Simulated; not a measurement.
# SbKF6Sr2, PBE: a self-consistent calculation at fixed positions

Program: an electronic-structure code (development build), plane waves with its own PAW datasets. The cell is a known structure type with other elements put in, then strained and with its atoms displaced. It was generated, and needn't be a real material.

## Input

Lengths are in Å, energies in eV and positions fractional. Keys for the starting density, mixing and convergence are left out.

```yaml
crystal:
  lattice:
    - [0.061723, 4.538745, 4.64578]
    - [4.623415, -0.005092, 4.712595]
    - [4.619756, 4.601901, -0.001432]
  atoms:
    - { symbol: Sb, position: [0.02118, 0.019952, 0.96692] }
    - { symbol: K, position: [0.483381, 0.528495, 0.506629] }
    - { symbol: F, position: [0.755234, 0.223262, 0.2214] }
    - { symbol: F, position: [0.253092, 0.71117, 0.263863] }
    - { symbol: F, position: [0.279198, 0.795665, 0.746135] }
    - { symbol: F, position: [0.765969, 0.247455, 0.69977] }
    - { symbol: F, position: [0.175648, 0.27341, 0.770294] }
    - { symbol: F, position: [0.708838, 0.80748, 0.2179] }
    - { symbol: Sr, position: [0.261685, 0.248051, 0.285286] }
    - { symbol: Sr, position: [0.769749, 0.771797, 0.690244] }
kpoints:
  mp_grid: { grid: [4, 4, 4], shift: [0.5, 0.0, 0.5] }
magnetization:
  spin_polarized: false
scf:
  occupations: { method: fermi_dirac }
  lower_state_search: "off"
hamiltonian:
  pseudopotentials: { kind: paw }
  xc: pbe
basis:
  ecutwfc: 420
```

## Result

- Free energy: -19966.3794 eV per cell, -1996.6379 eV per atom (its zero depends on the PAW datasets)
- Energy extrapolated to zero smearing: -19966.3235 eV per cell
- Valence electrons: 86
- k-points at the start of the run: 32
- Spin: not polarised

Electrons near each atom are the smooth valence density's integral over a sphere (radii in Å: Sb 1.40, K 1.40, F 0.96, Sr 1.40). The spheres may overlap, only waves up to 11 Å⁻¹ are summed, and the values aren't ionic charges.

| Atom | Electrons |
|---|---|
| Sb 1 | 13.23 |
| K 2 | 8.13 |
| F 3 | 6.70 |
| F 4 | 6.68 |
| F 5 | 6.73 |
| F 6 | 6.67 |
| F 7 | 6.75 |
| F 8 | 6.66 |
| Sr 9 | 7.89 |
| Sr 10 | 7.88 |

Long-wave Fourier components of the smooth valence density, as its integral over the cell times exp(-iG·r), in electrons:

| h k l | d, Å | Re | Im |
|---|---|---|---|
| 0 1 0 | 5.355 | 8.89 | -0.94 |
| 0 0 1 | 5.351 | 0.99 | 2.19 |
| 1 1 1 | 5.349 | 12.5 | -0.29 |
| 1 0 0 | 5.254 | 5.92 | -1.76 |
| 1 1 0 | 4.679 | 17.1 | -3.75 |
| 0 1 1 | 4.590 | 17.9 | -0.90 |
| 1 0 1 | 4.572 | 17.1 | 5.74 |
| 1 2 1 | 3.300 | 14.9 | 1.34 |
| 0 1 -1 | 3.295 | 13.4 | -3.88 |
| 1 1 2 | 3.260 | 13.6 | -1.06 |
| 1 0 -1 | 3.254 | 12.9 | -7.04 |
| 2 1 1 | 3.246 | 13.1 | -12.2 |
| 1 -1 0 | 3.219 | 11.2 | 10.4 |
| 1 2 0 | 2.830 | 0.84 | -2.91 |

This state isn't known to be the ground state.
